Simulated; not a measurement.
# O7Zn2Ag4Ge2, a composed functional: a self-consistent calculation at fixed positions

Program: an electronic-structure code (development build), plane waves with its own PAW datasets. The cell is a crystal's, with a point defect. It was generated, and needn't be a real material.

## Input

Lengths are in Å, energies in eV and positions fractional. Keys for the starting density, mixing and convergence are left out.

```yaml
crystal:
  lattice:
    - [7.387443, 0.041544, -0.03221]
    - [0.032702, 5.620599, 0.123119]
    - [-0.000383, 0.120856, 5.486578]
  atoms:
    - { symbol: O, position: [0.2652, 0.772867, 0.333149] }
    - { symbol: O, position: [0.751085, 0.242061, 0.824754] }
    - { symbol: Zn, position: [0.997046, 0.198906, 0.026803] }
    - { symbol: Zn, position: [0.510919, 0.800877, 0.490711] }
    - { symbol: O, position: [0.719828, 0.682854, 0.433621] }
    - { symbol: O, position: [0.541238, 0.106522, 0.392545] }
    - { symbol: O, position: [0.057745, 0.874749, 0.863078] }
    - { symbol: Ag, position: [0.722615, 0.703041, 0.00151] }
    - { symbol: Ag, position: [0.244469, 0.290839, 0.481351] }
    - { symbol: Ge, position: [0.256024, 0.702087, 0.990661] }
    - { symbol: Ge, position: [0.765442, 0.304171, 0.540802] }
    - { symbol: O, position: [0.940517, 0.14673, 0.337127] }
    - { symbol: O, position: [0.452336, 0.824181, 0.832742] }
    - { symbol: Ag, position: [0.522546, 0.244568, 0.007028] }
    - { symbol: Ag, position: [0.003098, 0.801238, 0.49184] }
kpoints:
  mp_grid: { grid: [3, 3, 4], shift: [0.0, 0.5, 0.5] }
magnetization:
  spin_polarized: false
scf:
  occupations: { method: fermi_dirac }
  lower_state_search: "off"
hamiltonian:
  pseudopotentials: { kind: paw }
  xc: { exchange: r2scan, correlation: pbe }
basis:
  ecutwfc: 500
```

## Result

- Free energy: -49640.2062 eV per cell, -3309.3471 eV per atom (its zero depends on the PAW datasets)
- Energy extrapolated to zero smearing: -49640.1989 eV per cell
- Valence electrons: 170
- k-points at the start of the run: 18
- Spin: not polarised

Electrons near each atom are the smooth valence density's integral over a sphere (radii in Å: O 0.95, Zn 1.40, Ag 1.40, Ge 1.40). The spheres may overlap, only waves up to 11 Å⁻¹ are summed, and the values aren't ionic charges.

| Atom | Electrons |
|---|---|
| O 1 | 5.66 |
| O 2 | 5.95 |
| Zn 3 | 11.57 |
| Zn 4 | 12.70 |
| O 5 | 5.69 |
| O 6 | 5.66 |
| O 7 | 5.68 |
| Ag 8 | 17.86 |
| Ag 9 | 17.76 |
| Ge 10 | 13.52 |
| Ge 11 | 13.95 |
| O 12 | 5.75 |
| O 13 | 5.72 |
| Ag 14 | 18.14 |
| Ag 15 | 18.21 |

Long-wave Fourier components of the smooth valence density, as its integral over the cell times exp(-iG·r), in electrons:

| h k l | d, Å | Re | Im |
|---|---|---|---|
| 1 0 0 | 7.387 | -3.44 | 8.18 |
| 0 1 0 | 5.616 | 8.76 | 5.45 |
| 0 0 1 | 5.483 | -5.80 | -3.63 |
| 1 1 0 | 4.496 | 9.94 | 0.78 |
| 1 -1 0 | 4.446 | 0.67 | -6.73 |
| 1 0 -1 | 4.413 | -7.07 | 8.43 |
| 1 0 1 | 4.392 | -18.1 | 4.91 |
| 0 1 1 | 4.012 | -6.14 | 0.51 |
| 0 1 -1 | 3.840 | -2.29 | 3.43 |
| 2 0 0 | 3.693 | -0.79 | -9.00 |
| 1 1 1 | 3.533 | 12.7 | 5.55 |
| 1 -1 -1 | 3.519 | -6.56 | 5.70 |
| 1 1 -1 | 3.423 | 10.0 | -7.96 |
| 1 -1 1 | 3.391 | 1.01 | -8.07 |

This state isn't known to be the ground state.
